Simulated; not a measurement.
# Cl6F2Pd4B2, PBE: a self-consistent calculation at fixed positions

Program: an electronic-structure code (development build), plane waves with its own PAW datasets. The cell is a known structure type with other elements put in, then strained and with its atoms displaced. It was generated, and needn't be a real material.

## Input

Lengths are in Å, energies in eV and positions fractional. Keys for the starting density, mixing and convergence are left out.

```yaml
crystal:
  lattice:
    - [5.012689, 2.87553, 0.020187]
    - [5.048199, -2.937024, -0.003833]
    - [3.326275, -0.065433, -11.150064]
  atoms:
    - { symbol: Cl, position: [0.062479, 0.947786, 0.254802] }
    - { symbol: Cl, position: [0.948027, 0.053575, 0.753463] }
    - { symbol: F, position: [0.500086, 0.994359, 0.998645] }
    - { symbol: F, position: [0.004074, 0.503085, 0.503516] }
    - { symbol: Pd, position: [0.44313, 0.940697, 0.183128] }
    - { symbol: Pd, position: [0.06693, 0.554671, 0.319872] }
    - { symbol: Pd, position: [0.566664, 0.066862, 0.817961] }
    - { symbol: Pd, position: [0.92609, 0.429766, 0.678286] }
    - { symbol: B, position: [0.753723, 0.254799, 0.250128] }
    - { symbol: B, position: [0.236524, 0.761618, 0.754751] }
    - { symbol: Cl, position: [0.553265, 0.748303, 0.751336] }
    - { symbol: Cl, position: [0.230841, 0.445681, 0.747253] }
    - { symbol: Cl, position: [0.424496, 0.271754, 0.247334] }
    - { symbol: Cl, position: [0.75972, 0.551996, 0.256157] }
kpoints:
  mp_grid: { grid: [4, 4, 2], shift: [0.5, 0.0, 0.0] }
magnetization:
  spin_polarized: false
scf:
  occupations: { method: fermi_dirac }
  lower_state_search: "off"
hamiltonian:
  pseudopotentials: { kind: paw }
  xc: pbe
basis:
  ecutwfc: 420
```

## Result

- Free energy: -36287.9939 eV per cell, -2591.9996 eV per atom (its zero depends on the PAW datasets)
- Energy extrapolated to zero smearing: -36287.8276 eV per cell
- Valence electrons: 134
- k-points at the start of the run: 16
- Spin: not polarised

Electrons near each atom are the smooth valence density's integral over a sphere (radii in Å: Cl 1.28, F 0.96, Pd 1.40, B 1.15). The spheres may overlap, only waves up to 11 Å⁻¹ are summed, and the values aren't ionic charges.

| Atom | Electrons |
|---|---|
| Cl 1 | 6.73 |
| Cl 2 | 6.96 |
| F 3 | 6.72 |
| F 4 | 6.75 |
| Pd 5 | 17.82 |
| Pd 6 | 18.07 |
| Pd 7 | 17.83 |
| Pd 8 | 18.02 |
| B 9 | 3.28 |
| B 10 | 3.43 |
| Cl 11 | 6.70 |
| Cl 12 | 6.65 |
| Cl 13 | 6.83 |
| Cl 14 | 6.81 |

Long-wave Fourier components of the smooth valence density, as its integral over the cell times exp(-iG·r), in electrons:

| h k l | d, Å | Re | Im |
|---|---|---|---|
| 0 0 1 | 11.155 | -0.83 | 0.09 |
| 0 0 2 | 5.578 | -65.6 | 0.61 |
| 0 1 0 | 4.999 | -0.71 | -1.77 |
| 1 1 1 | 4.971 | 0.66 | 3.03 |
| 1 0 0 | 4.958 | 0.68 | 0.28 |
| 0 1 1 | 4.850 | 49.5 | 1.42 |
| 1 1 0 | 4.823 | -47.2 | -0.85 |
| 1 0 1 | 4.784 | -51.1 | 0.53 |
| 0 1 -1 | 4.320 | 22.2 | -0.65 |
| 1 0 -1 | 4.313 | -20.1 | -0.22 |
| 1 1 2 | 4.303 | -24.2 | 1.15 |
| 0 1 2 | 4.046 | -0.95 | 1.85 |
| 1 1 -1 | 4.029 | -0.61 | -1.13 |
| 1 0 2 | 3.991 | 0.88 | 0.32 |

This state isn't known to be the ground state.
